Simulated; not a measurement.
# Tm8H16, PBE: a self-consistent calculation at fixed positions

Program: an electronic-structure code (development build), plane waves with its own PAW datasets. The cell is disordered. It was generated, and needn't be a real material.

## Input

Lengths are in Å, energies in eV and positions fractional. Keys for the starting density, mixing and convergence are left out.

```yaml
crystal:
  lattice:
    - [7.200948, 1.01349, -0.752077]
    - [0.485342, 6.433819, 1.232055]
    - [1.490037, 0.105781, 5.752316]
  atoms:
    - { symbol: Tm, position: [0.786489, 0.444014, 0.807501] }
    - { symbol: Tm, position: [0.868258, 0.661837, 0.241747] }
    - { symbol: Tm, position: [0.154933, 0.130486, 0.985823] }
    - { symbol: Tm, position: [0.124264, 0.693059, 0.614084] }
    - { symbol: Tm, position: [0.500876, 0.395774, 0.47736] }
    - { symbol: Tm, position: [0.507299, 0.899764, 0.563647] }
    - { symbol: Tm, position: [0.589519, 0.044487, 0.008515] }
    - { symbol: Tm, position: [0.11547, 0.246114, 0.465734] }
    - { symbol: H, position: [0.055797, 0.887223, 0.263438] }
    - { symbol: H, position: [0.661824, 0.278063, 0.177729] }
    - { symbol: H, position: [0.198308, 0.769542, 0.215535] }
    - { symbol: H, position: [0.82688, 0.148718, 0.112671] }
    - { symbol: H, position: [0.946083, 0.341574, 0.169097] }
    - { symbol: H, position: [0.561492, 0.707872, 0.295616] }
    - { symbol: H, position: [0.417414, 0.177229, 0.294158] }
    - { symbol: H, position: [0.093704, 0.449637, 0.079391] }
    - { symbol: H, position: [0.736901, 0.016662, 0.319042] }
    - { symbol: H, position: [0.951976, 0.06456, 0.28992] }
    - { symbol: H, position: [0.4375, 0.76515, 0.940619] }
    - { symbol: H, position: [0.11237, 0.795768, 0.049908] }
    - { symbol: H, position: [0.213856, 0.95671, 0.706654] }
    - { symbol: H, position: [0.327382, 0.452096, 0.802721] }
    - { symbol: H, position: [0.869674, 0.73137, 0.86389] }
    - { symbol: H, position: [0.172533, 0.600117, 0.135388] }
kpoints:
  mp_grid: { grid: [3, 3, 3], shift: [0.0, 0.5, 0.5] }
magnetization:
  spin_polarized: false
scf:
  occupations: { method: gaussian, width: 0.0652 }
  lower_state_search: "off"
hamiltonian:
  pseudopotentials: { kind: paw }
  xc: pbe
total_charge: -2
basis:
  ecutwfc: 420
```

## Result

- Free energy: -103517.5046 eV per cell, -4313.2294 eV per atom (its zero depends on the PAW datasets)
- Energy extrapolated to zero smearing: -103517.3949 eV per cell
- Valence electrons: 202
- k-points at the start of the run: 14
- Spin: not polarised

Electrons near each atom are the smooth valence density's integral over a sphere (radii in Å: Tm 1.40, H 0.66). The spheres may overlap, only waves up to 11 Å⁻¹ are summed, and the values aren't ionic charges.

| Atom | Electrons |
|---|---|
| Tm 1 | 21.14 |
| Tm 2 | 21.21 |
| Tm 3 | 21.21 |
| Tm 4 | 21.13 |
| Tm 5 | 21.13 |
| Tm 6 | 21.16 |
| Tm 7 | 21.15 |
| Tm 8 | 21.22 |
| H 9 | 0.67 |
| H 10 | 0.66 |
| H 11 | 0.63 |
| H 12 | 0.63 |
| H 13 | 0.66 |
| H 14 | 0.68 |
| H 15 | 0.69 |
| H 16 | 0.63 |
| H 17 | 0.66 |
| H 18 | 0.62 |
| H 19 | 0.61 |
| H 20 | 0.67 |
| H 21 | 0.71 |
| H 22 | 0.63 |
| H 23 | 0.67 |
| H 24 | 0.60 |

Long-wave Fourier components of the smooth valence density, as its integral over the cell times exp(-iG·r), in electrons:

| h k l | d, Å | Re | Im |
|---|---|---|---|
| 1 0 0 | 7.132 | 4.26 | 0.63 |
| 0 1 0 | 6.326 | -1.49 | -10.5 |
| 0 0 1 | 5.763 | -21.0 | 7.51 |
| 1 1 0 | 5.168 | -36.6 | -14.7 |
| 1 0 1 | 4.754 | 16.9 | 15.2 |
| 0 1 1 | 4.746 | 28.5 | -17.7 |
| 1 1 1 | 4.413 | 5.61 | 7.46 |
| 1 -1 0 | 4.392 | -10.7 | -24.3 |
| 1 0 -1 | 4.253 | 4.59 | 29.2 |
| 0 1 -1 | 3.899 | 26.1 | -8.36 |
| 1 -1 -1 | 3.609 | -5.88 | 19.8 |
| 2 0 0 | 3.566 | 20.9 | -43.4 |
| 1 1 -1 | 3.455 | -23.4 | -25.7 |
| 1 -1 1 | 3.388 | -5.01 | -37.3 |

This state isn't known to be the ground state.
